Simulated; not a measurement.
# Ru4N2, r2SCAN: a self-consistent calculation at fixed positions

Program: an electronic-structure code (development build), plane waves with its own PAW datasets. The cell is a known structure type with other elements put in, then strained and with its atoms displaced. It was generated, and needn't be a real material.

## Input

Lengths are in Å, energies in eV and positions fractional. Keys for the starting density, mixing and convergence are left out.

```yaml
crystal:
  lattice:
    - [2.987473, -0.030795, 0.030562]
    - [-0.049703, 4.823571, 0.105958]
    - [0.046528, 0.099946, 4.68359]
  atoms:
    - { symbol: Ru, position: [0.071244, 0.332425, 0.28903] }
    - { symbol: Ru, position: [0.498457, 0.160742, 0.752774] }
    - { symbol: Ru, position: [0.945693, 0.669132, 0.73909] }
    - { symbol: Ru, position: [0.562235, 0.806508, 0.228789] }
    - { symbol: "N", position: [0.991605, 0.062453, 0.995414] }
    - { symbol: "N", position: [0.48695, 0.549435, 0.543545] }
kpoints:
  mp_grid: { grid: [6, 4, 4], shift: [0.5, 0.5, 0.5] }
magnetization:
  spin_polarized: false
scf:
  occupations: { method: fermi_dirac }
  lower_state_search: "off"
hamiltonian:
  pseudopotentials: { kind: paw }
  xc: r2scan
basis:
  ecutwfc: 500
```

## Result

- Free energy: -24328.7466 eV per cell, -4054.7911 eV per atom (its zero depends on the PAW datasets)
- Energy extrapolated to zero smearing: -24328.6542 eV per cell
- Valence electrons: 74
- k-points at the start of the run: 48
- Spin: not polarised

Electrons near each atom are the smooth valence density's integral over a sphere (radii in Å: Ru 1.40, N 1.02). The spheres may overlap, only waves up to 11 Å⁻¹ are summed, and the values aren't ionic charges.

| Atom | Electrons |
|---|---|
| Ru 1 | 15.54 |
| Ru 2 | 15.83 |
| Ru 3 | 15.99 |
| Ru 4 | 15.63 |
| N 5 | 5.23 |
| N 6 | 5.48 |

Long-wave Fourier components of the smooth valence density, as its integral over the cell times exp(-iG·r), in electrons:

| h k l | d, Å | Re | Im |
|---|---|---|---|
| 0 1 0 | 4.819 | -1.43 | 0.91 |
| 0 0 1 | 4.679 | -1.90 | 1.67 |
| 0 1 1 | 3.433 | 9.14 | 1.50 |
| 0 1 -1 | 3.286 | 8.06 | -0.80 |
| 1 0 0 | 2.986 | -0.76 | 2.58 |
| 1 -1 0 | 2.563 | -0.64 | 3.60 |
| 1 0 1 | 2.542 | -0.88 | 0.64 |
| 1 1 0 | 2.515 | -17.1 | 0.04 |
| 1 0 -1 | 2.494 | 4.92 | 2.26 |
| 0 2 0 | 2.410 | -12.9 | -5.34 |
| 0 0 2 | 2.340 | -23.3 | -0.46 |
| 1 1 1 | 2.253 | -18.0 | 1.76 |
| 1 -1 -1 | 2.253 | -25.9 | 3.67 |
| 1 -1 1 | 2.243 | 26.2 | -4.13 |

This state isn't known to be the ground state.
